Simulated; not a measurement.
# SrSe, a composed functional: a self-consistent calculation at fixed positions

Program: an electronic-structure code (development build), plane waves with its own PAW datasets. The cell is a known structure type with other elements put in, then strained and with its atoms displaced. It was generated, and needn't be a real material.

## Input

Lengths are in Å, energies in eV and positions fractional. Keys for the starting density, mixing and convergence are left out.

```yaml
crystal:
  lattice:
    - [0.022938, 3.089308, 3.069451]
    - [3.181647, -0.007657, 3.100046]
    - [3.10919, 3.047446, 0.0648]
  atoms:
    - { symbol: Sr, position: [0.083777, 0.987707, 0.987191] }
    - { symbol: Se, position: [0.581256, 0.530593, 0.454009] }
kpoints:
  mp_grid: { grid: [5, 5, 5], shift: [0.5, 0.0, 0.0] }
magnetization:
  spin_polarized: false
scf:
  occupations: { method: fermi_dirac }
  lower_state_search: "off"
hamiltonian:
  pseudopotentials: { kind: paw }
  xc:
    exchange: { pbe: { weight: 1.0, kappa: 0.606, mu: 0.2468 } }
    correlation: pbe
basis:
  ecutwfc: 420
```

## Result

- Free energy: -9037.6517 eV per cell, -4518.8258 eV per atom (its zero depends on the PAW datasets)
- Energy extrapolated to zero smearing: -9037.6517 eV per cell
- Valence electrons: 26
- k-points at the start of the run: 63
- Spin: not polarised

Electrons near each atom are the smooth valence density's integral over a sphere (radii in Å: Sr 1.40, Se 1.40). The spheres may overlap, only waves up to 11 Å⁻¹ are summed, and the values aren't ionic charges.

| Atom | Electrons |
|---|---|
| Sr 1 | 8.06 |
| Se 2 | 15.14 |

Long-wave Fourier components of the smooth valence density, as the integral over the cell of the density times exp(-iG·r), in electrons:

| h k l | d, Å | Re | Im |
|---|---|---|---|
| 0 1 0 | 3.604 | -6.41 | 2.78 |
| 1 1 1 | 3.594 | -5.96 | 2.90 |
| 1 0 0 | 3.558 | -5.80 | 3.15 |
| 0 0 1 | 3.494 | -6.08 | -2.99 |
| 0 1 1 | 3.132 | 16.1 | 1.85 |
| 1 0 1 | 3.072 | 15.2 | -4.49 |
| 1 1 0 | 3.051 | 12.7 | -9.23 |
| 1 2 1 | 2.220 | 9.83 | -5.72 |
| 1 -1 0 | 2.211 | 10.5 | -4.31 |
| 2 1 1 | 2.177 | 6.81 | -8.89 |
| 1 1 2 | 2.176 | 11.0 | -1.84 |
| 1 0 -1 | 2.153 | 8.05 | -7.53 |
| 0 1 -1 | 2.152 | 10.1 | -3.86 |
| 0 2 1 | 1.904 | -5.30 | 1.19 |

This state isn't known to be the ground state.
